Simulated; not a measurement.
# SnTl2Cl5, PBE: a self-consistent calculation at fixed positions

Program: an electronic-structure code (development build), plane waves with its own PAW datasets. The cell is a crystal's, with a point defect. It was generated, and needn't be a real material.

## Input

Lengths are in Å, energies in eV and positions fractional. Keys for the starting density, mixing and convergence are left out.

```yaml
crystal:
  lattice:
    - [-0.034463, 4.958714, 4.744657]
    - [4.955464, -0.201843, 4.912037]
    - [4.832881, 5.003511, -0.07926]
  atoms:
    - { symbol: Sn, position: [0.942645, 0.034739, 0.037376] }
    - { symbol: Tl, position: [0.259118, 0.233986, 0.221584] }
    - { symbol: Tl, position: [0.74666, 0.752023, 0.751639] }
    - { symbol: Cl, position: [0.754297, 0.264604, 0.208427] }
    - { symbol: Cl, position: [0.277055, 0.722993, 0.247824] }
    - { symbol: Cl, position: [0.217109, 0.747348, 0.76313] }
    - { symbol: Cl, position: [0.763442, 0.266337, 0.737635] }
    - { symbol: Cl, position: [0.24135, 0.264514, 0.759287] }
kpoints:
  mp_grid: { grid: [3, 3, 3], shift: [0.0, 0.0, 0.0] }
magnetization:
  spin_polarized: true
scf:
  occupations: { method: tetrahedron }
hamiltonian:
  pseudopotentials: { kind: paw }
  xc: pbe
total_charge: 1
basis:
  ecutwfc: 420
```

## Result

- Free energy: -34318.8274 eV per cell, -4289.8534 eV per atom (its zero depends on the PAW datasets)
- Valence electrons: 74
- k-points at the start of the run: 14
- Spin: collinear, with every site's spin moment under 0.01 μB

Electrons near each atom are the smooth valence density's integral over a sphere (radii in Å: Sn 1.40, Tl 1.40, Cl 1.28). The spheres may overlap, only waves up to 11 Å⁻¹ are summed, and the values aren't ionic charges.

| Atom | Electrons |
|---|---|
| Sn 1 | 12.42 |
| Tl 2 | 11.06 |
| Tl 3 | 11.05 |
| Cl 4 | 6.47 |
| Cl 5 | 6.06 |
| Cl 6 | 6.04 |
| Cl 7 | 6.15 |
| Cl 8 | 6.14 |

Long-wave Fourier components of the smooth valence density, as its integral over the cell times exp(-iG·r), in electrons:

| h k l | d, Å | Re | Im |
|---|---|---|---|
| 0 1 0 | 5.904 | 9.75 | -8.38 |
| 0 0 1 | 5.714 | 15.1 | 3.80 |
| 1 0 0 | 5.645 | 11.0 | -1.95 |
| 1 1 1 | 5.598 | 9.18 | -7.16 |
| 1 0 1 | 5.075 | -3.91 | 2.88 |
| 0 1 1 | 4.909 | -4.22 | -7.71 |
| 1 1 0 | 4.863 | 6.97 | 0.71 |
| 0 1 -1 | 3.601 | 20.8 | -1.42 |
| 1 -1 0 | 3.584 | 11.0 | 4.88 |
| 1 2 1 | 3.484 | 19.7 | -0.74 |
| 1 1 2 | 3.476 | 11.4 | -2.40 |
| 2 1 1 | 3.428 | 19.8 | 7.19 |
| 1 0 -1 | 3.426 | 19.0 | 1.44 |
| 1 -1 1 | 3.114 | 8.14 | 6.22 |

This state isn't known to be the ground state.
